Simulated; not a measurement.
# Ti2Li4O6, a composed functional: a self-consistent calculation at fixed positions

Program: an electronic-structure code (development build), plane waves with its own PAW datasets. The cell is a known structure type with other elements put in, at an estimated volume. It was generated, and needn't be a real material.

## Input

Lengths are in Å, energies in eV and positions fractional. Keys for the starting density, mixing and convergence are left out.

```yaml
crystal:
  lattice:
    - [2.45361822, 4.2451492, 0.0]
    - [2.45361822, -4.2451492, 0.0]
    - [1.65954361, 0.0, -4.71884578]
  atoms:
    - { symbol: Ti, position: [0.1661, 0.8339, 0.0] }
    - { symbol: Ti, position: [0.8339, 0.1661, 0.0] }
    - { symbol: Li, position: [0.5, 0.5, 0.0] }
    - { symbol: Li, position: [0.0, 0.0, 0.5] }
    - { symbol: Li, position: [0.6617, 0.3383, 0.5] }
    - { symbol: Li, position: [0.3383, 0.6617, 0.5] }
    - { symbol: O, position: [0.219, 0.219, 0.774] }
    - { symbol: O, position: [0.781, 0.781, 0.226] }
    - { symbol: O, position: [0.5771, 0.9295, 0.7769] }
    - { symbol: O, position: [0.0705, 0.4229, 0.2231] }
    - { symbol: O, position: [0.4229, 0.0705, 0.2231] }
    - { symbol: O, position: [0.9295, 0.5771, 0.7769] }
kpoints:
  mp_grid: { grid: [5, 5, 4], shift: [0.0, 0.0, 0.0] }
magnetization:
  spin_polarized: false
scf:
  occupations: { method: cold, width: 0.0356 }
  lower_state_search: "off"
hamiltonian:
  pseudopotentials: { kind: paw }
  xc: { exchange: rpw86, correlation: vwn5 }
basis:
  ecutwfc: 420
```

## Result

- Free energy: -9426.6842 eV per cell, -785.5570 eV per atom (its zero depends on the PAW datasets)
- Energy extrapolated to zero smearing: -9426.6842 eV per cell
- Valence electrons: 72
- k-points at the start of the run: 33
- Spin: not polarised

Electrons near each atom are the smooth valence density's integral over a sphere (radii in Å: Ti 1.40, Li 1.40, O 0.95). The spheres may overlap, only waves up to 11 Å⁻¹ are summed, and the values aren't ionic charges.

| Atom | Electrons |
|---|---|
| Ti 1 | 12.62 |
| Ti 2 | 12.62 |
| Li 3 | 3.89 |
| Li 4 | 3.58 |
| Li 5 | 3.49 |
| Li 6 | 3.49 |
| O 7 | 5.87 |
| O 8 | 5.87 |
| O 9 | 5.86 |
| O 10 | 5.86 |
| O 11 | 5.86 |
| O 12 | 5.86 |

Long-wave Fourier components of the smooth valence density, as the integral over the cell of the density times exp(-iG·r), in electrons:

| h k l | d, Å | Re | Im |
|---|---|---|---|
| 0 0 1 | 4.719 | 19.3 | 0.00 |
| 1 -1 0 | 4.245 | -8.45 | 0.00 |
| 0 1 0 | 4.064 | 8.69 | 0.00 |
| 1 0 0 | 4.064 | 8.69 | 0.00 |
| 0 1 1 | 3.650 | 7.48 | 0.00 |
| 1 0 1 | 3.650 | 7.48 | 0.00 |
| 1 -1 -1 | 3.156 | -6.13 | 0.00 |
| 1 -1 1 | 3.156 | -6.13 | 0.00 |
| 0 1 -1 | 2.713 | 4.49 | 0.00 |
| 1 0 -1 | 2.713 | 4.49 | 0.00 |
| 1 1 1 | 2.420 | 7.19 | 0.00 |
| 2 -1 0 | 2.415 | -7.41 | 0.00 |
| 1 -2 0 | 2.415 | -7.41 | 0.00 |
| 0 1 2 | 2.361 | 2.54 | 0.00 |

This state isn't known to be the ground state.
